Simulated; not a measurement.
# F5PdZn, r2SCAN: a self-consistent calculation at fixed positions

Program: an electronic-structure code (development build), plane waves with its own PAW datasets. The cell is a crystal's, with a point defect. It was generated, and needn't be a real material.

## Input

Lengths are in Å, energies in eV and positions fractional. Keys for the starting density, mixing and convergence are left out.

```yaml
crystal:
  lattice:
    - [2.438347, 4.431467, 0.024143]
    - [-2.415893, 4.418504, -0.020385]
    - [0.033565, -2.94799, 4.73533]
  atoms:
    - { symbol: F, position: [0.231269, 0.63513, 0.765994] }
    - { symbol: F, position: [0.822166, 0.268419, 0.774902] }
    - { symbol: F, position: [0.61286, 0.965816, 0.840621] }
    - { symbol: F, position: [0.058301, 0.754754, 0.225076] }
    - { symbol: F, position: [0.36599, 0.067479, 0.192359] }
    - { symbol: Pd, position: [0.013502, 0.997329, 0.987838] }
    - { symbol: Zn, position: [0.499157, 0.522925, 0.500593] }
kpoints:
  mp_grid: { grid: [5, 5, 4], shift: [0.0, 0.0, 0.5] }
magnetization:
  spin_polarized: false
scf:
  occupations: { method: fermi_dirac, width: 0.0704 }
  lower_state_search: "off"
hamiltonian:
  pseudopotentials: { kind: paw }
  xc: r2scan
basis:
  ecutwfc: 500
```

## Result

- Free energy: -14354.5608 eV per cell, -2050.6515 eV per atom (its zero depends on the PAW datasets)
- Energy extrapolated to zero smearing: -14354.5298 eV per cell
- Valence electrons: 65
- k-points at the start of the run: 50
- Spin: not polarised

Electrons near each atom are the smooth valence density's integral over a sphere (radii in Å: F 0.96, Pd 1.40, Zn 1.40). The spheres may overlap, only waves up to 11 Å⁻¹ are summed, and the values aren't ionic charges.

| Atom | Electrons |
|---|---|
| F 1 | 6.85 |
| F 2 | 6.82 |
| F 3 | 6.74 |
| F 4 | 6.68 |
| F 5 | 6.82 |
| Pd 6 | 18.83 |
| Zn 7 | 10.86 |

Long-wave Fourier components of the smooth valence density, as its integral over the cell times exp(-iG·r), in electrons:

| h k l | d, Å | Re | Im |
|---|---|---|---|
| 0 0 1 | 4.736 | 13.0 | 6.97 |
| 1 1 -1 | 4.224 | 1.32 | -6.86 |
| 1 0 0 | 4.103 | 4.61 | -4.67 |
| 0 1 0 | 4.052 | 11.4 | 5.05 |
| 1 1 0 | 3.757 | 22.7 | 5.13 |
| 0 1 -1 | 3.670 | 22.5 | 3.24 |
| 1 0 -1 | 3.631 | 28.2 | 0.87 |
| 1 1 -2 | 2.769 | 16.4 | -8.99 |
| 1 0 1 | 2.751 | 8.54 | -1.72 |
| 0 1 1 | 2.704 | 25.6 | -4.33 |
| 2 1 -1 | 2.527 | 8.22 | -8.26 |
| 1 2 -1 | 2.515 | 6.57 | 0.04 |
| 1 -1 0 | 2.427 | 2.50 | -0.73 |
| 1 1 1 | 2.392 | -0.94 | 8.08 |

This state isn't known to be the ground state.
